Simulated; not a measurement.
# Pr4Bi4, a composed functional: a self-consistent calculation at fixed positions

Program: an electronic-structure code (development build), plane waves with its own PAW datasets. The cell is a slab in vacuum. It was generated, and needn't be a real material.

## Input

Lengths are in Å, energies in eV and positions fractional. Keys for the starting density, mixing and convergence are left out.

```yaml
crystal:
  lattice:
    - [4.657902, 0.0, 0.0]
    - [-2.654752, -3.857143, 0.0]
    - [0.0, 0.0, 29.77434779]
  atoms:
    - { symbol: Pr, position: [0.343325, 0.751754, 0.33952997] }
    - { symbol: Pr, position: [0.543466, 0.360767, 0.46231074] }
    - { symbol: Pr, position: [0.838671, 0.054951, 0.58296216] }
    - { symbol: Pr, position: [0.271869, 0.805672, 0.71451936] }
    - { symbol: Bi, position: [0.671668, 0.448379, 0.28548065] }
    - { symbol: Bi, position: [0.971364, 0.181592, 0.40282026] }
    - { symbol: Bi, position: [0.22411, 0.752893, 0.52483901] }
    - { symbol: Bi, position: [0.663754, 0.443754, 0.65463754] }
kpoints:
  mp_grid: { grid: [5, 5, 1], shift: [0.0, 0.0, 0.0] }
magnetization:
  spin_polarized: false
scf:
  occupations: { method: fermi_dirac, width: 0.0681 }
  lower_state_search: "off"
hamiltonian:
  pseudopotentials: { kind: paw }
  xc: { exchange: { slater: 0.8, b88: 0.2 }, correlation: pbesol }
efield:
  axis: 3
  dipole_correction: true
basis:
  ecutwfc: 420
```

## Result

- Free energy: -75383.8172 eV per cell, -9422.9771 eV per atom (its zero depends on the PAW datasets)
- Energy extrapolated to zero smearing: -75383.2208 eV per cell
- Valence electrons: 112
- k-points at the start of the run: 13
- Spin: not polarised

Electrons near each atom are the smooth valence density's integral over a sphere (radii in Å: Pr 1.40, Bi 1.40). The spheres may overlap, only waves up to 11 Å⁻¹ are summed, and the values aren't ionic charges.

| Atom | Electrons |
|---|---|
| Pr 1 | 10.47 |
| Pr 2 | 10.44 |
| Pr 3 | 10.39 |
| Pr 4 | 10.41 |
| Bi 5 | 12.90 |
| Bi 6 | 13.10 |
| Bi 7 | 13.09 |
| Bi 8 | 13.04 |

Long-wave Fourier components of the smooth valence density, as its integral over the cell times exp(-iG·r), in electrons:

| h k l | d, Å | Re | Im |
|---|---|---|---|
| 0 0 1 | 29.774 | -72.0 | -3.41 |
| 0 0 2 | 14.887 | 1.19 | 2.66 |
| 0 0 3 | 9.925 | 23.6 | 0.48 |
| 0 0 4 | 7.444 | 0.09 | -1.12 |
| 0 0 5 | 5.955 | -17.1 | -0.48 |
| 0 0 6 | 4.962 | 3.87 | -1.01 |
| 0 0 7 | 4.253 | 11.3 | 6.78 |
| 1 -1 0 | 4.134 | -13.5 | -9.12 |
| 1 -1 1 | 4.094 | 11.6 | -4.91 |
| 1 -1 -1 | 4.094 | 2.89 | 4.97 |
| 1 -1 2 | 3.983 | -7.55 | 13.5 |
| 1 -1 -2 | 3.983 | 11.8 | 9.54 |
| 0 1 0 | 3.857 | -9.58 | 0.35 |
| 1 0 0 | 3.837 | -6.74 | 4.07 |

This state isn't known to be the ground state.
